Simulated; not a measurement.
# Ni, PBE: a self-consistent calculation at fixed positions

Program: an electronic-structure code (development build), plane waves with its own PAW datasets. The system is an isolated atom, molecule or cluster in a periodic box.

## Input

Lengths are in Å, energies in eV and positions fractional. Keys for the starting density, mixing and convergence are left out.

```yaml
crystal:
  lattice:
    - [10.259912, 0.0, 0.0]
    - [0.0, 11.776529, 0.0]
    - [0.0, 0.0, 10.173477]
  atoms:
    - { symbol: Ni, position: [0.48545, 0.982432, 0.876709] }
kpoints:
  mp_grid: { grid: [1, 1, 1], shift: [0.0, 0.0, 0.0] }
magnetization:
  spin_polarized: false
scf:
  occupations: { method: fermi_dirac }
  lower_state_search: "off"
hamiltonian:
  pseudopotentials: { kind: paw }
  xc: pbe
basis:
  ecutwfc: 420
```

## Result

- Free energy: -5834.6793 eV per cell, -5834.6793 eV per atom (its zero depends on the PAW datasets)
- Energy extrapolated to zero smearing: -5834.4447 eV per cell
- Valence electrons: 18
- k-points at the start of the run: 1
- Spin: not polarised

Electrons near each atom are the smooth valence density's integral over a sphere (radii in Å: Ni 1.38). The spheres may overlap, only waves up to 11 Å⁻¹ are summed, and the values aren't ionic charges.

| Atom | Electrons |
|---|---|
| Ni 1 | 16.82 |

Long-wave Fourier components of the smooth valence density, as its integral over the cell times exp(-iG·r), in electrons:

| h k l | d, Å | Re | Im |
|---|---|---|---|
| 0 1 0 | 11.777 | 17.5 | 1.94 |
| 1 0 0 | 10.260 | -17.4 | -1.59 |
| 0 0 1 | 10.174 | 12.5 | 12.2 |
| 1 1 0 | 7.736 | -16.7 | -3.42 |
| 1 -1 0 | 7.736 | -17.1 | 0.32 |
| 0 1 1 | 7.699 | 10.8 | 13.2 |
| 0 1 -1 | 7.699 | 13.4 | -10.5 |
| 1 0 1 | 7.224 | -11.0 | -12.9 |
| 1 0 -1 | 7.224 | -13.1 | 10.7 |
| 1 1 1 | 6.158 | -9.30 | -13.8 |
| 1 1 -1 | 6.158 | -14.0 | 9.00 |
| 1 -1 1 | 6.158 | -12.1 | -11.4 |
| 1 -1 -1 | 6.158 | -11.6 | 11.8 |
| 0 2 0 | 5.888 | 16.1 | 3.61 |

This state isn't known to be the ground state.
